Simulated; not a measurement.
# Mn2Br6Rb2, a composed functional: a self-consistent calculation at fixed positions

Program: an electronic-structure code (development build), plane waves with its own PAW datasets. The cell matches entry 2106323 of the Crystallography Open Database, at 1.039 times its volume per atom.

## Input

Lengths are in Å, energies in eV and positions fractional. Keys for the starting density, mixing and convergence are left out.

```yaml
crystal:
  lattice:
    - [3.8288, 6.631674, 0.0]
    - [-3.8288, 6.631674, 0.0]
    - [0.0, 0.0, 6.431979]
  atoms:
    - { symbol: Mn, position: [0.0, 0.0, 0.0] }
    - { symbol: Mn, position: [0.0, 0.0, 0.5] }
    - { symbol: Br, position: [0.165, 0.165, 0.25] }
    - { symbol: Br, position: [0.835, 0.33, 0.75] }
    - { symbol: Br, position: [0.67, 0.165, 0.25] }
    - { symbol: Br, position: [0.835, 0.835, 0.75] }
    - { symbol: Br, position: [0.165, 0.67, 0.25] }
    - { symbol: Br, position: [0.33, 0.835, 0.75] }
    - { symbol: Rb, position: [0.3333, 0.3334, 0.75] }
    - { symbol: Rb, position: [0.6666, 0.6667, 0.25] }
kpoints:
  mp_grid: { grid: [2, 2, 2], shift: [0, 0, 0] }
magnetization:
  spin_polarized: false
scf:
  occupations: { method: fermi_dirac }
hamiltonian:
  pseudopotentials: { kind: paw }
  xc:
    exchange: pbe
    correlation: pbe
    exx: { coeff: 0.127, omega: 0.327 }
basis:
  ecutwfc: 420
```

## Result

The hybrid ran on the mesh above. Its free energy and density were then corrected to a 3×3×3 mesh, by adding the change that a PBE run showed between the two meshes.

- Free energy: -31044.8313 eV per cell, -3104.4831 eV per atom (its zero depends on the PAW datasets)
- Valence electrons: 90
- k-points at the start of the run: 6
- Spin: not polarised

Electrons near each atom are the smooth valence density's integral over a sphere (radii in Å: Mn 1.40, Br 1.40, Rb 1.40). The spheres may overlap, only waves up to 11 Å⁻¹ are summed, and the values aren't ionic charges.

| Atom | Electrons |
|---|---|
| Mn 1 | 13.93 |
| Mn 2 | 13.93 |
| Br 3 | 6.06 |
| Br 4 | 6.06 |
| Br 5 | 6.06 |
| Br 6 | 6.06 |
| Br 7 | 6.06 |
| Br 8 | 6.06 |
| Rb 9 | 7.42 |
| Rb 10 | 7.42 |

Long-wave Fourier components of the smooth valence density, as its integral over the cell times exp(-iG·r), in electrons:

| h k l | d, Å | Re | Im |
|---|---|---|---|
| 1 0 0 | 6.632 | 26.3 | 0.00 |
| 0 1 0 | 6.632 | 26.3 | 0.00 |
| 1 1 0 | 6.632 | 26.3 | 0.00 |
| 1 0 1 | 4.617 | 2.42 | 0.00 |
| 1 0 -1 | 4.617 | -2.42 | 0.00 |
| 0 1 1 | 4.617 | 2.42 | 0.00 |
| 0 1 -1 | 4.617 | -2.42 | 0.00 |
| 1 1 1 | 4.617 | -2.42 | 0.00 |
| 1 1 -1 | 4.617 | 2.42 | 0.00 |
| 1 -1 0 | 3.829 | 25.7 | 0.01 |
| 2 1 0 | 3.829 | 25.7 | 0.00 |
| 1 2 0 | 3.829 | 25.7 | 0.00 |
| 2 0 0 | 3.316 | 7.00 | 0.00 |
| 0 2 0 | 3.316 | 7.00 | 0.00 |

This state isn't known to be the ground state.
